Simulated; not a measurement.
# Er4As8, PBE: a self-consistent calculation at fixed positions

Program: an electronic-structure code (development build), plane waves with its own PAW datasets. The cell is a known structure type with other elements put in, then strained and with its atoms displaced. It was generated, and needn't be a real material.

## Input

Lengths are in Å, energies in eV and positions fractional. Keys for the starting density, mixing and convergence are left out.

```yaml
crystal:
  lattice:
    - [9.711262, -0.027837, -0.020801]
    - [-0.020973, 7.247217, -0.069668]
    - [-0.0085, -0.037789, 3.84008]
  atoms:
    - { symbol: Er, position: [0.839856, 0.211844, 0.270526] }
    - { symbol: Er, position: [0.123673, 0.805647, 0.736176] }
    - { symbol: Er, position: [0.355246, 0.253659, 0.756179] }
    - { symbol: Er, position: [0.666226, 0.729032, 0.13266] }
    - { symbol: As, position: [0.161004, 0.075938, 0.308064] }
    - { symbol: As, position: [0.860952, 0.956934, 0.718432] }
    - { symbol: As, position: [0.648932, 0.410489, 0.803215] }
    - { symbol: As, position: [0.313855, 0.502701, 0.262008] }
    - { symbol: As, position: [0.529897, 0.101298, 0.2637] }
    - { symbol: As, position: [0.43709, 0.940674, 0.723429] }
    - { symbol: As, position: [0.050909, 0.39827, 0.685839] }
    - { symbol: As, position: [0.998696, 0.620521, 0.186394] }
kpoints:
  mp_grid: { grid: [2, 3, 5], shift: [0.5, 0.0, 0.5] }
magnetization:
  spin_polarized: false
scf:
  occupations: { method: fermi_dirac }
  lower_state_search: "off"
hamiltonian:
  pseudopotentials: { kind: paw }
  xc: pbe
basis:
  ecutwfc: 420
```

## Result

- Free energy: -87198.2608 eV per cell, -7266.5217 eV per atom (its zero depends on the PAW datasets)
- Energy extrapolated to zero smearing: -87197.2900 eV per cell
- Valence electrons: 208
- k-points at the start of the run: 15
- Spin: not polarised

Electrons near each atom are the smooth valence density's integral over a sphere (radii in Å: Er 1.40, As 1.40). The spheres may overlap, only waves up to 11 Å⁻¹ are summed, and the values aren't ionic charges.

| Atom | Electrons |
|---|---|
| Er 1 | 20.10 |
| Er 2 | 20.26 |
| Er 3 | 20.41 |
| Er 4 | 19.97 |
| As 5 | 14.04 |
| As 6 | 14.17 |
| As 7 | 14.01 |
| As 8 | 13.90 |
| As 9 | 14.26 |
| As 10 | 14.33 |
| As 11 | 14.00 |
| As 12 | 14.17 |

Long-wave Fourier components of the smooth valence density, as its integral over the cell times exp(-iG·r), in electrons:

| h k l | d, Å | Re | Im |
|---|---|---|---|
| 1 0 0 | 9.711 | 6.08 | -5.47 |
| 0 1 0 | 7.246 | 11.6 | -12.6 |
| 1 -1 0 | 5.824 | -2.04 | -12.4 |
| 1 1 0 | 5.791 | -10.9 | 14.2 |
| 2 0 0 | 4.856 | 1.94 | -4.68 |
| 2 -1 0 | 4.045 | -33.6 | 6.31 |
| 2 1 0 | 4.023 | 42.6 | 17.8 |
| 0 0 1 | 3.840 | 1.83 | 4.47 |
| 0 2 0 | 3.623 | -10.9 | 2.29 |
| 1 0 -1 | 3.576 | -31.8 | 16.7 |
| 1 0 1 | 3.565 | 10.8 | 14.2 |
| 0 1 -1 | 3.420 | -10.2 | 8.47 |
| 1 -2 0 | 3.401 | -8.71 | -12.3 |
| 1 2 0 | 3.388 | 1.89 | -11.1 |

This state isn't known to be the ground state.
